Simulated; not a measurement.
# N2Sm4S3, a composed functional: a self-consistent calculation at fixed positions

Program: an electronic-structure code (development build), plane waves with its own PAW datasets. The cell is a slab in vacuum. It was generated, and needn't be a real material.

## Input

Lengths are in Å, energies in eV and positions fractional. Keys for the starting density, mixing and convergence are left out.

```yaml
crystal:
  lattice:
    - [6.939927, 0.0, 0.0]
    - [0.488003, -7.7628, 0.0]
    - [0.0, 0.0, 12.061143]
  atoms:
    - { symbol: "N", position: [0.804139, 0.261715, 0.279048] }
    - { symbol: "N", position: [0.965059, 0.56744, 0.197774] }
    - { symbol: Sm, position: [0.636658, 0.0544, 0.228788], spin: 5.0 }
    - { symbol: Sm, position: [0.142048, 0.762831, 0.259464], spin: 5.0 }
    - { symbol: S, position: [0.495612, 0.736082, 0.154947] }
    - { symbol: S, position: [0.425355, 0.214318, 0.046039] }
    - { symbol: S, position: [0.961134, 0.967397, 0.09135] }
    - { symbol: Sm, position: [0.852432, 0.63877, 0.023667], spin: 5.0 }
    - { symbol: Sm, position: [0.06311, 0.297692, 0.167339], spin: 5.0 }
kpoints:
  mp_grid: { grid: [3, 3, 1], shift: [0.5, 0.5, 0.0] }
magnetization:
  spin_polarized: true
scf:
  occupations: { method: fermi_dirac }
hamiltonian:
  pseudopotentials: { kind: paw }
  xc: { exchange: rpw86, correlation: lyp }
basis:
  ecutwfc: 420
```

## Result

- Free energy: -36733.3218 eV per cell, -4081.4802 eV per atom (its zero depends on the PAW datasets)
- Energy extrapolated to zero smearing: -36732.9723 eV per cell
- Valence electrons: 92
- k-points at the start of the run: 5
- Spin: collinear
- Total spin moment of the cell: about 20.0 μB

Electrons near each atom are the smooth valence density's integral over a sphere (radii in Å: N 1.02, Sm 1.40, S 1.32). The spheres may overlap, only waves up to 11 Å⁻¹ are summed, and the values aren't ionic charges. The spin moments are the program's own, from other spheres that don't overlap.

| Atom | Electrons | Spin moment, μB |
|---|---|---|
| N 1 | 4.62 | -0.74 |
| N 2 | 4.85 | -0.28 |
| Sm 3 | 13.79 | 4.98 |
| Sm 4 | 13.82 | 5.12 |
| S 5 | 5.25 | -0.17 |
| S 6 | 5.11 | -0.31 |
| S 7 | 5.36 | -0.10 |
| Sm 8 | 13.72 | 5.34 |
| Sm 9 | 13.81 | 5.00 |

Long-wave Fourier components of the smooth valence density, as its integral over the cell times exp(-iG·r), in electrons:

| h k l | d, Å | Re | Im |
|---|---|---|---|
| 0 0 1 | 12.061 | 38.2 | -64.9 |
| 0 1 0 | 7.763 | 2.49 | 4.75 |
| 1 0 0 | 6.926 | 21.7 | 9.83 |
| 0 1 1 | 6.528 | -4.79 | -3.92 |
| 0 1 -1 | 6.528 | -4.83 | 9.82 |
| 0 0 2 | 6.031 | -23.7 | -30.9 |
| 1 0 1 | 6.006 | 12.5 | -6.94 |
| 1 0 -1 | 6.006 | 7.73 | 22.4 |
| 1 1 0 | 5.337 | -13.0 | 8.45 |
| 1 -1 0 | 5.014 | -17.6 | -3.34 |
| 1 1 1 | 4.881 | -11.1 | 0.31 |
| 1 1 -1 | 4.881 | -25.3 | -1.88 |
| 0 1 2 | 4.762 | -14.9 | 4.83 |
| 0 1 -2 | 4.762 | -6.87 | 3.51 |

This state isn't known to be the ground state. An open f shell has many self-consistent states, and a run often ends in a higher one.
